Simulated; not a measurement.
# Si2Ge2Ti2Tl3Y3Mg3, a composed functional: a self-consistent calculation at fixed positions

Program: an electronic-structure code (development build), plane waves with its own PAW datasets. The cell is a stack of two films. It was generated, and needn't be a real material.

## Input

Lengths are in Å, energies in eV and positions fractional. Keys for the starting density, mixing and convergence are left out.

```yaml
crystal:
  lattice:
    - [4.259958, 0.032417, 0.02346]
    - [0.056586, 7.44899, -0.017462]
    - [0.063707, -0.027165, 11.677052]
  atoms:
    - { symbol: Si, position: [0.947559, 0.782683, 0.218116] }
    - { symbol: Si, position: [0.464708, 0.481228, 0.063228] }
    - { symbol: Ge, position: [0.9933, 0.414878, 0.211776] }
    - { symbol: Ge, position: [0.42208, 0.884308, 0.08955] }
    - { symbol: Ti, position: [0.894147, 0.153877, 0.067387] }
    - { symbol: Ti, position: [0.468323, 0.15962, 0.205505] }
    - { symbol: Tl, position: [0.416912, 0.921533, 0.644007] }
    - { symbol: Tl, position: [0.467579, 0.414321, 0.829689] }
    - { symbol: "Y", position: [0.877354, 0.1607, 0.780766] }
    - { symbol: "Y", position: [0.94349, 0.636145, 0.688254] }
    - { symbol: "Y", position: [0.958428, 0.96595, 0.404993] }
    - { symbol: Tl, position: [0.982755, 0.406175, 0.403323] }
    - { symbol: Mg, position: [0.443231, 0.281164, 0.550867] }
    - { symbol: Mg, position: [0.444161, 0.780035, 0.906196] }
    - { symbol: Mg, position: [0.415591, 0.646095, 0.396665] }
kpoints:
  mp_grid: { grid: [4, 3, 2], shift: [0.0, 0.5, 0.5] }
magnetization:
  spin_polarized: false
scf:
  occupations: { method: fermi_dirac }
  lower_state_search: "off"
hamiltonian:
  pseudopotentials: { kind: paw }
  xc: { exchange: r2scan, correlation: pbe }
basis:
  ecutwfc: 500
```

## Result

- Free energy: -66612.6528 eV per cell, -4440.8435 eV per atom (its zero depends on the PAW datasets)
- Energy extrapolated to zero smearing: -66612.4721 eV per cell
- Valence electrons: 162
- k-points at the start of the run: 12
- Spin: not polarised

Electrons near each atom are the smooth valence density's integral over a sphere (radii in Å: Si 1.40, Ge 1.40, Ti 1.40, Tl 1.40, Y 1.40, Mg 1.40). The spheres may overlap, only waves up to 11 Å⁻¹ are summed, and the values aren't ionic charges.

| Atom | Electrons |
|---|---|
| Si 1 | 3.17 |
| Si 2 | 2.96 |
| Ge 3 | 13.31 |
| Ge 4 | 13.13 |
| Ti 5 | 10.76 |
| Ti 6 | 10.90 |
| Tl 7 | 11.46 |
| Tl 8 | 11.57 |
| Y 9 | 8.87 |
| Y 10 | 8.75 |
| Y 11 | 8.85 |
| Tl 12 | 11.68 |
| Mg 13 | 8.87 |
| Mg 14 | 9.03 |
| Mg 15 | 8.91 |

Long-wave Fourier components of the smooth valence density, as its integral over the cell times exp(-iG·r), in electrons:

| h k l | d, Å | Re | Im |
|---|---|---|---|
| 0 0 1 | 11.676 | 1.36 | -11.3 |
| 0 1 0 | 7.448 | 1.11 | -11.7 |
| 0 1 -1 | 6.293 | 19.2 | -1.70 |
| 0 1 1 | 6.266 | 0.72 | -0.17 |
| 0 0 2 | 5.838 | -11.0 | -7.97 |
| 0 1 -2 | 4.606 | 15.2 | 30.7 |
| 0 1 2 | 4.584 | 4.74 | -13.6 |
| 1 0 0 | 4.259 | -11.9 | -6.76 |
| 1 0 1 | 4.016 | -12.2 | -12.4 |
| 1 0 -1 | 3.987 | -8.97 | 18.5 |
| 0 0 3 | 3.892 | -10.7 | -18.9 |
| 0 2 0 | 3.724 | -2.41 | 17.1 |
| 1 1 0 | 3.722 | -0.47 | -15.4 |
| 1 -1 0 | 3.673 | -25.2 | 15.8 |

This state isn't known to be the ground state.
